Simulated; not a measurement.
# Mn4Ge4Br4, r2SCAN: a self-consistent calculation at fixed positions

Program: an electronic-structure code (development build), plane waves with its own PAW datasets. The cell is a known structure type with other elements put in, at an estimated volume. It was generated, and needn't be a real material.

## Input

Lengths are in Å, energies in eV and positions fractional. Keys for the starting density, mixing and convergence are left out.

```yaml
crystal:
  lattice:
    - [7.257079, 0.0, 0.0]
    - [0.0, 4.231836, 0.0]
    - [0.0, 0.0, 8.418335]
  atoms:
    - { symbol: Mn, position: [0.151, 0.25, 0.053] }
    - { symbol: Mn, position: [0.349, 0.75, 0.553] }
    - { symbol: Mn, position: [0.651, 0.25, 0.447] }
    - { symbol: Mn, position: [0.849, 0.75, 0.947] }
    - { symbol: Ge, position: [0.271, 0.25, 0.369] }
    - { symbol: Ge, position: [0.229, 0.75, 0.869] }
    - { symbol: Ge, position: [0.771, 0.25, 0.131] }
    - { symbol: Ge, position: [0.729, 0.75, 0.631] }
    - { symbol: Br, position: [0.024, 0.25, 0.683] }
    - { symbol: Br, position: [0.476, 0.75, 0.183] }
    - { symbol: Br, position: [0.524, 0.25, 0.817] }
    - { symbol: Br, position: [0.976, 0.75, 0.317] }
kpoints:
  mp_grid: { grid: [3, 4, 2], shift: [0.0, 0.5, 0.5] }
magnetization:
  spin_polarized: false
scf:
  occupations: { method: fermi_dirac }
  lower_state_search: "off"
hamiltonian:
  pseudopotentials: { kind: paw }
  xc: r2scan
basis:
  ecutwfc: 500
```

## Result

- Free energy: -43984.8572 eV per cell, -3665.4048 eV per atom (its zero depends on the PAW datasets)
- Energy extrapolated to zero smearing: -43984.5283 eV per cell
- Valence electrons: 144
- k-points at the start of the run: 4
- Spin: not polarised

Electrons near each atom are the smooth valence density's integral over a sphere (radii in Å: Mn 1.40, Ge 1.40, Br 1.40). The spheres may overlap, only waves up to 11 Å⁻¹ are summed, and the values aren't ionic charges.

| Atom | Electrons |
|---|---|
| Mn 1 | 13.98 |
| Mn 2 | 13.98 |
| Mn 3 | 13.98 |
| Mn 4 | 13.98 |
| Ge 5 | 12.68 |
| Ge 6 | 12.68 |
| Ge 7 | 12.68 |
| Ge 8 | 12.68 |
| Br 9 | 6.02 |
| Br 10 | 6.02 |
| Br 11 | 6.02 |
| Br 12 | 6.02 |

Long-wave Fourier components of the smooth valence density, as its integral over the cell times exp(-iG·r), in electrons:

| h k l | d, Å | Re | Im |
|---|---|---|---|
| 1 0 1 | 5.497 | 25.0 | 0.00 |
| 1 0 -1 | 5.497 | 25.0 | 0.00 |
| 0 0 2 | 4.209 | 23.2 | 0.00 |
| 0 1 1 | 3.781 | -32.3 | 0.00 |
| 0 1 -1 | 3.781 | 32.3 | 0.00 |
| 1 0 2 | 3.641 | 17.3 | 0.00 |
| 1 0 -2 | 3.641 | -17.3 | 0.00 |
| 2 0 0 | 3.628 | -41.0 | 0.00 |
| 1 1 1 | 3.353 | -5.48 | 0.00 |
| 1 1 -1 | 3.353 | -5.48 | 0.00 |
| 1 -1 1 | 3.353 | 5.48 | 0.00 |
| 1 -1 -1 | 3.353 | 5.48 | 0.00 |
| 2 0 1 | 3.332 | -2.23 | 0.00 |
| 2 0 -1 | 3.332 | 2.23 | 0.00 |

This state isn't known to be the ground state.
